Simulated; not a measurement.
# Al8Hg3S16, a composed functional: a self-consistent calculation at fixed positions

Program: an electronic-structure code (development build), plane waves with its own PAW datasets. The cell is a crystal's, with a point defect. It was generated, and needn't be a real material.

## Input

Lengths are in Å, energies in eV and positions fractional. Keys for the starting density, mixing and convergence are left out.

```yaml
crystal:
  lattice:
    - [2.854148, 8.513024, 5.337414]
    - [8.511661, -2.784461, 5.279186]
    - [2.853631, 2.809594, -5.292077]
  atoms:
    - { symbol: Al, position: [0.259558, 0.108924, 0.363354] }
    - { symbol: Al, position: [0.260626, 0.630537, 0.864744] }
    - { symbol: Al, position: [0.734332, 0.371231, 0.119226] }
    - { symbol: Al, position: [0.749283, 0.875272, 0.598056] }
    - { symbol: Hg, position: [0.010152, 0.002817, 0.982339] }
    - { symbol: Hg, position: [0.00634, 0.503852, 0.467376] }
    - { symbol: Hg, position: [0.508899, 0.75786, 0.275953] }
    - { symbol: Al, position: [0.388082, 0.432489, 0.322491] }
    - { symbol: Al, position: [0.378544, 0.93979, 0.832763] }
    - { symbol: Al, position: [0.884344, 0.166227, 0.520853] }
    - { symbol: Al, position: [0.881097, 0.679447, 0.058826] }
    - { symbol: S, position: [0.19553, 0.101904, 0.043211] }
    - { symbol: S, position: [0.198677, 0.621032, 0.53266] }
    - { symbol: S, position: [0.691549, 0.349831, 0.806261] }
    - { symbol: S, position: [0.705253, 0.866206, 0.287926] }
    - { symbol: S, position: [0.278119, 0.422655, 0.981679] }
    - { symbol: S, position: [0.292069, 0.927297, 0.485304] }
    - { symbol: S, position: [0.80124, 0.16298, 0.234845] }
    - { symbol: S, position: [0.802857, 0.675807, 0.74946] }
    - { symbol: S, position: [0.438564, 0.216486, 0.392597] }
    - { symbol: S, position: [0.433563, 0.709157, 0.85295] }
    - { symbol: S, position: [0.93301, 0.466111, 0.136787] }
    - { symbol: S, position: [0.948266, 0.950921, 0.628785] }
    - { symbol: S, position: [0.08304, 0.254464, 0.591997] }
    - { symbol: S, position: [0.086471, 0.745787, 0.084794] }
    - { symbol: S, position: [0.566359, 0.011801, 0.900265] }
    - { symbol: S, position: [0.582944, 0.519476, 0.356452] }
kpoints:
  mp_grid: { grid: [2, 2, 3], shift: [0.5, 0.5, 0.5] }
magnetization:
  spin_polarized: false
scf:
  occupations: { method: fermi_dirac }
  lower_state_search: "off"
hamiltonian:
  pseudopotentials: { kind: paw }
  xc: { exchange: { slater: 0.73, pbe: 0.27 }, correlation: lda }
total_charge: 1
basis:
  ecutwfc: 420
```

## Result

- Free energy: -59209.6740 eV per cell, -2192.9509 eV per atom (its zero depends on the PAW datasets)
- Energy extrapolated to zero smearing: -59209.3967 eV per cell
- Valence electrons: 179
- k-points at the start of the run: 6
- Spin: not polarised

Electrons near each atom are the smooth valence density's integral over a sphere (radii in Å: Al 1.40, Hg 1.40, S 1.32). The spheres may overlap, only waves up to 11 Å⁻¹ are summed, and the values aren't ionic charges.

| Atom | Electrons |
|---|---|
| Al 1 | 2.46 |
| Al 2 | 2.49 |
| Al 3 | 2.39 |
| Al 4 | 2.19 |
| Hg 5 | 18.57 |
| Hg 6 | 18.54 |
| Hg 7 | 18.48 |
| Al 8 | 1.92 |
| Al 9 | 2.09 |
| Al 10 | 2.09 |
| Al 11 | 2.15 |
| S 12 | 5.37 |
| S 13 | 5.22 |
| S 14 | 5.18 |
| S 15 | 5.35 |
| S 16 | 5.05 |
| S 17 | 5.34 |
| S 18 | 5.39 |
| S 19 | 5.29 |
| S 20 | 5.17 |
| S 21 | 5.33 |
| S 22 | 5.35 |
| S 23 | 5.29 |
| S 24 | 5.20 |
| S 25 | 5.29 |
| S 26 | 5.10 |
| S 27 | 5.32 |

Long-wave Fourier components of the smooth valence density, as its integral over the cell times exp(-iG·r), in electrons:

| h k l | d, Å | Re | Im |
|---|---|---|---|
| 1 0 0 | 10.017 | 19.4 | -2.17 |
| 0 1 0 | 9.846 | 2.07 | 20.1 |
| 1 1 0 | 8.266 | -1.37 | -18.0 |
| 0 0 1 | 6.508 | -1.82 | -20.2 |
| 1 -1 0 | 6.211 | -0.35 | 15.6 |
| 0 1 -1 | 5.970 | 18.3 | -7.01 |
| 1 0 1 | 5.738 | 5.70 | 15.5 |
| 1 1 -1 | 5.302 | 40.6 | -7.19 |
| 1 0 -1 | 5.215 | -0.28 | -14.1 |
| 2 1 0 | 5.071 | 1.35 | 16.1 |
| 0 1 1 | 5.013 | 34.2 | 4.40 |
| 2 0 0 | 5.009 | 36.9 | -3.59 |
| 1 2 0 | 5.004 | 36.3 | -10.2 |
| 1 -1 1 | 4.971 | 35.8 | -0.63 |

This state isn't known to be the ground state.
